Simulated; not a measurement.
# Al2O2Cl2, r2SCAN: a self-consistent calculation at fixed positions

Program: an electronic-structure code (development build), plane waves with its own PAW datasets. The cell is strained, with displaced atoms. It was generated, and needn't be a real material.

## Input

Lengths are in Å, energies in eV and positions fractional. Keys for the starting density, mixing and convergence are left out.

```yaml
crystal:
  lattice:
    - [3.603088, 0.002765, -0.002004]
    - [0.002757, 3.618695, 0.017768]
    - [-0.004247, 0.03775, 7.624424]
  atoms:
    - { symbol: Al, position: [0.023614, 0.534099, 0.031649] }
    - { symbol: Al, position: [0.541682, 0.022986, 0.950045] }
    - { symbol: O, position: [0.996847, 0.992873, 0.94109] }
    - { symbol: O, position: [0.515956, 0.511817, 0.038738] }
    - { symbol: Cl, position: [0.992536, 0.010261, 0.298229] }
    - { symbol: Cl, position: [0.540943, 0.525216, 0.706528] }
kpoints:
  mp_grid: { grid: [5, 5, 3], shift: [0.0, 0.5, 0.0] }
magnetization:
  spin_polarized: false
scf:
  occupations: { method: fermi_dirac }
  lower_state_search: "off"
hamiltonian:
  pseudopotentials: { kind: paw }
  xc: r2scan
basis:
  ecutwfc: 500
```

## Result

- Free energy: -4391.7725 eV per cell, -731.9621 eV per atom (its zero depends on the PAW datasets)
- Energy extrapolated to zero smearing: -4391.7725 eV per cell
- Valence electrons: 32
- k-points at the start of the run: 38
- Spin: not polarised

Electrons near each atom are the smooth valence density's integral over a sphere (radii in Å: Al 1.40, O 0.95, Cl 1.28). The spheres may overlap, only waves up to 11 Å⁻¹ are summed, and the values aren't ionic charges.

| Atom | Electrons |
|---|---|
| Al 1 | 3.57 |
| Al 2 | 3.74 |
| O 3 | 6.01 |
| O 4 | 5.98 |
| Cl 5 | 6.19 |
| Cl 6 | 6.25 |

Long-wave Fourier components of the smooth valence density, as the integral over the cell of the density times exp(-iG·r), in electrons:

| h k l | d, Å | Re | Im |
|---|---|---|---|
| 0 0 1 | 7.624 | 11.4 | 0.96 |
| 0 0 2 | 3.812 | 1.86 | 1.49 |
| 0 1 0 | 3.619 | 0.07 | 1.09 |
| 1 0 0 | 3.603 | 0.18 | 2.04 |
| 0 1 1 | 3.282 | -1.09 | -3.90 |
| 1 0 -1 | 3.259 | 0.52 | 5.15 |
| 0 1 -1 | 3.257 | 0.50 | 4.90 |
| 1 0 1 | 3.256 | -1.04 | -4.43 |
| 0 1 2 | 2.638 | -0.17 | 8.11 |
| 1 0 -2 | 2.620 | -0.86 | -7.56 |
| 1 0 2 | 2.617 | -0.18 | 7.04 |
| 0 1 -2 | 2.612 | -0.88 | -7.56 |
| 1 1 0 | 2.555 | 13.1 | -1.40 |
| 1 -1 0 | 2.551 | 13.3 | -0.17 |

This state isn't known to be the ground state.
